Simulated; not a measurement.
# Ba2Ce2O6, PBE +U: a self-consistent calculation at fixed positions

Program: an electronic-structure code (development build), plane waves with its own PAW datasets. The cell is strained, with displaced atoms. It was generated, and needn't be a real material.

## Input

Lengths are in Å, energies in eV and positions fractional. Keys for the starting density, mixing and convergence are left out.

```yaml
crystal:
  lattice:
    - [4.304953, -0.009634, -4.289169]
    - [-0.006791, 4.326385, 0.002843]
    - [4.335694, -0.003948, 4.31991]
  atoms:
    - { symbol: Ba, position: [0.993974, 0.008148, 0.011724] }
    - { symbol: Ba, position: [0.505915, 0.988976, 0.485481] }
    - { symbol: Ce, position: [0.997001, 0.494355, 0.498152] }
    - { symbol: Ce, position: [0.508898, 0.469362, 0.994461] }
    - { symbol: O, position: [0.262743, 0.524049, 0.27187] }
    - { symbol: O, position: [0.745047, 0.500646, 0.751366] }
    - { symbol: O, position: [0.25846, 0.49082, 0.743779] }
    - { symbol: O, position: [0.745978, 0.489503, 0.266914] }
    - { symbol: O, position: [0.991156, 0.99532, 0.489172] }
    - { symbol: O, position: [0.49593, 0.001628, 0.004013] }
kpoints:
  mp_grid: { grid: [3, 4, 3], shift: [0.5, 0.0, 0.0] }
magnetization:
  spin_polarized: false
scf:
  occupations: { method: gaussian, width: 0.0114 }
hamiltonian:
  pseudopotentials: { kind: paw }
  xc: pbe
  hubbard: { projectors: atomic, sites: [{ species: Ce, l: f, u_eff: 4.34 }] }
total_charge: 2
basis:
  ecutwfc: 420
```

## Result

- Free energy: -28485.3995 eV per cell, -2848.5399 eV per atom (its zero depends on the PAW datasets)
- Energy extrapolated to zero smearing: -28485.3988 eV per cell
- Valence electrons: 78
- k-points at the start of the run: 19
- Spin: not polarised

Electrons near each atom are the smooth valence density's integral over a sphere (radii in Å: Ba 1.40, Ce 1.40, O 0.95). The spheres may overlap, only waves up to 11 Å⁻¹ are summed, and the values aren't ionic charges.

| Atom | Electrons |
|---|---|
| Ba 1 | 7.25 |
| Ba 2 | 7.28 |
| Ce 3 | 9.68 |
| Ce 4 | 9.68 |
| O 5 | 5.60 |
| O 6 | 5.65 |
| O 7 | 5.59 |
| O 8 | 5.65 |
| O 9 | 5.61 |
| O 10 | 5.64 |

Eigenvalues of the Hubbard occupation matrices (for one spin):

- Ce 3 4f: 0.00 0.04 0.05 0.05 0.11 0.12 0.17
- Ce 4 4f: 0.00 0.04 0.05 0.05 0.11 0.13 0.14

Long-wave Fourier components of the smooth valence density, as its integral over the cell times exp(-iG·r), in electrons:

| h k l | d, Å | Re | Im |
|---|---|---|---|
| 0 0 1 | 6.120 | -1.60 | -1.46 |
| 1 0 0 | 6.077 | -1.12 | 1.39 |
| 0 1 0 | 4.326 | -13.4 | -1.26 |
| 1 0 1 | 4.320 | -13.4 | -0.10 |
| 1 0 -1 | 4.304 | -13.5 | 0.61 |
| 0 1 -1 | 3.535 | 0.71 | -0.25 |
| 0 1 1 | 3.531 | 2.19 | -3.14 |
| 1 -1 0 | 3.530 | -0.03 | -0.54 |
| 1 1 0 | 3.519 | 1.62 | 0.52 |
| 1 -1 1 | 3.062 | 7.18 | -0.68 |
| 0 0 2 | 3.060 | 7.32 | 2.90 |
| 1 -1 -1 | 3.054 | 6.91 | -3.20 |
| 1 1 1 | 3.052 | 6.80 | -1.10 |
| 1 1 -1 | 3.049 | 7.03 | 1.42 |

This state isn't known to be the ground state.
